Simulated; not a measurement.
# Pb4Al4Ba2, a composed functional: a self-consistent calculation at fixed positions

Program: an electronic-structure code (development build), plane waves with its own PAW datasets. The cell is a known structure type with other elements put in, at an estimated volume. It was generated, and needn't be a real material.

## Input

Lengths are in Å, energies in eV and positions fractional. Keys for the starting density, mixing and convergence are left out.

```yaml
crystal:
  lattice:
    - [5.014978, 0.0, 0.0]
    - [0.0, 5.014978, 0.0]
    - [0.0, 0.0, 12.146278]
  atoms:
    - { symbol: Pb, position: [0.0, 0.5, 0.867] }
    - { symbol: Pb, position: [0.5, 0.0, 0.133] }
    - { symbol: Al, position: [0.0, 0.0, 0.0] }
    - { symbol: Al, position: [0.5, 0.5, 0.0] }
    - { symbol: Al, position: [0.0, 0.5, 0.631] }
    - { symbol: Al, position: [0.5, 0.0, 0.369] }
    - { symbol: Ba, position: [0.0, 0.5, 0.253] }
    - { symbol: Ba, position: [0.5, 0.0, 0.747] }
    - { symbol: Pb, position: [0.0, 0.0, 0.5] }
    - { symbol: Pb, position: [0.5, 0.5, 0.5] }
kpoints:
  mp_grid: { grid: [2, 2, 1], shift: [0, 0, 0] }
magnetization:
  spin_polarized: false
scf:
  occupations: { method: fermi_dirac, width: 0.0319 }
hamiltonian:
  pseudopotentials: { kind: paw }
  xc: { exchange: pbe, correlation: pbe, exx: { coeff: 0.161 } }
basis:
  ecutwfc: 420
```

## Result

The hybrid ran on the mesh above. Its free energy and density were then corrected to a 4×4×2 mesh, by adding the change that a PBE run showed between the two meshes.

- Free energy: -61683.9131 eV per cell, -6168.3913 eV per atom (its zero depends on the PAW datasets)
- Valence electrons: 88
- k-points at the start of the run: 3
- Spin: not polarised

Electrons near each atom are the smooth valence density's integral over a sphere (radii in Å: Pb 1.40, Al 1.40, Ba 1.40). The spheres may overlap, only waves up to 11 Å⁻¹ are summed, and the values aren't ionic charges.

| Atom | Electrons |
|---|---|
| Pb 1 | 12.13 |
| Pb 2 | 12.13 |
| Al 3 | 1.78 |
| Al 4 | 1.78 |
| Al 5 | 1.89 |
| Al 6 | 1.89 |
| Ba 7 | 7.33 |
| Ba 8 | 7.33 |
| Pb 9 | 12.09 |
| Pb 10 | 12.09 |

Long-wave Fourier components of the smooth valence density, as its integral over the cell times exp(-iG·r), in electrons:

| h k l | d, Å | Re | Im |
|---|---|---|---|
| 0 0 1 | 12.146 | -7.44 | 0.00 |
| 0 0 2 | 6.073 | 10.3 | 0.00 |
| 0 1 1 | 4.635 | 0.00 | -5.91 |
| 0 1 -1 | 4.635 | 0.00 | 5.91 |
| 1 0 1 | 4.635 | 0.00 | 5.91 |
| 1 0 -1 | 4.635 | 0.00 | -5.91 |
| 0 0 3 | 4.049 | -30.1 | 0.00 |
| 0 1 2 | 3.867 | 0.00 | -16.9 |
| 0 1 -2 | 3.867 | 0.00 | 16.9 |
| 1 0 2 | 3.867 | 0.00 | 16.9 |
| 1 0 -2 | 3.867 | 0.00 | -16.9 |
| 1 1 0 | 3.546 | -8.73 | 0.00 |
| 1 -1 0 | 3.546 | -8.73 | 0.00 |
| 1 1 1 | 3.404 | -25.6 | 0.00 |

This state isn't known to be the ground state.
